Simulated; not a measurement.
# Na6Mo2O6N2, PBE: a self-consistent calculation at fixed positions

Program: an electronic-structure code (development build), plane waves with its own PAW datasets. The cell is strained, with displaced atoms. It was generated, and needn't be a real material.

## Input

Lengths are in Å, energies in eV and positions fractional. Keys for the starting density, mixing and convergence are left out.

```yaml
crystal:
  lattice:
    - [7.29476, -0.056906, 0.004462]
    - [-0.049081, 6.406648, -0.00507]
    - [0.003472, -0.004574, 5.817881]
  atoms:
    - { symbol: Na, position: [0.237052, 0.313144, 0.98799] }
    - { symbol: Na, position: [0.247679, 0.66948, 0.500641] }
    - { symbol: Na, position: [0.751996, 0.312083, 0.97496] }
    - { symbol: Na, position: [0.751012, 0.670881, 0.485419] }
    - { symbol: Mo, position: [0.00088, 0.829798, 0.004433] }
    - { symbol: Mo, position: [0.507604, 0.160456, 0.493377] }
    - { symbol: O, position: [0.213456, 0.707463, 0.89201] }
    - { symbol: O, position: [0.285143, 0.319157, 0.402067] }
    - { symbol: O, position: [0.801049, 0.704502, 0.901992] }
    - { symbol: O, position: [0.689325, 0.310704, 0.396025] }
    - { symbol: Na, position: [0.484003, 0.821827, 0.99227] }
    - { symbol: Na, position: [0.01197, 0.159217, 0.459021] }
    - { symbol: "N", position: [0.503961, 0.179264, 0.812699] }
    - { symbol: "N", position: [0.003005, 0.824279, 0.314573] }
    - { symbol: O, position: [0.997471, 0.095851, 0.899746] }
    - { symbol: O, position: [0.496177, 0.908397, 0.404045] }
kpoints:
  mp_grid: { grid: [3, 3, 3], shift: [0.0, 0.0, 0.5] }
magnetization:
  spin_polarized: false
scf:
  occupations: { method: fermi_dirac }
  lower_state_search: "off"
hamiltonian:
  pseudopotentials: { kind: paw }
  xc: pbe
basis:
  ecutwfc: 420
```

## Result

- Free energy: -23012.0971 eV per cell, -1438.2561 eV per atom (its zero depends on the PAW datasets)
- Energy extrapolated to zero smearing: -23012.0971 eV per cell
- Valence electrons: 128
- k-points at the start of the run: 14
- Spin: not polarised

Electrons near each atom are the smooth valence density's integral over a sphere (radii in Å: Na 1.40, Mo 1.40, O 0.95, N 1.02). The spheres may overlap, only waves up to 11 Å⁻¹ are summed, and the values aren't ionic charges.

| Atom | Electrons |
|---|---|
| Na 1 | 8.34 |
| Na 2 | 8.40 |
| Na 3 | 8.39 |
| Na 4 | 8.33 |
| Mo 5 | 14.13 |
| Mo 6 | 14.27 |
| O 7 | 5.69 |
| O 8 | 5.61 |
| O 9 | 5.75 |
| O 10 | 5.80 |
| Na 11 | 8.35 |
| Na 12 | 8.36 |
| N 13 | 4.82 |
| N 14 | 4.92 |
| O 15 | 5.72 |
| O 16 | 5.84 |

Long-wave Fourier components of the smooth valence density, as its integral over the cell times exp(-iG·r), in electrons:

| h k l | d, Å | Re | Im |
|---|---|---|---|
| 1 0 0 | 7.294 | 0.70 | -1.50 |
| 0 1 0 | 6.406 | 12.0 | 0.35 |
| 0 0 1 | 5.818 | -0.05 | -0.98 |
| 1 -1 0 | 4.851 | -0.58 | -12.3 |
| 1 1 0 | 4.777 | 1.41 | 12.3 |
| 1 0 1 | 4.551 | 16.4 | -0.51 |
| 1 0 -1 | 4.546 | 16.3 | 0.43 |
| 0 1 -1 | 4.310 | 2.44 | 12.1 |
| 0 1 1 | 4.303 | 0.11 | 10.5 |
| 1 -1 1 | 3.729 | 5.35 | -1.62 |
| 1 -1 -1 | 3.722 | 4.80 | 3.02 |
| 1 1 -1 | 3.692 | 7.59 | -2.70 |
| 1 1 1 | 3.691 | 6.19 | -0.88 |
| 2 0 0 | 3.647 | 4.54 | -2.19 |

This state isn't known to be the ground state.
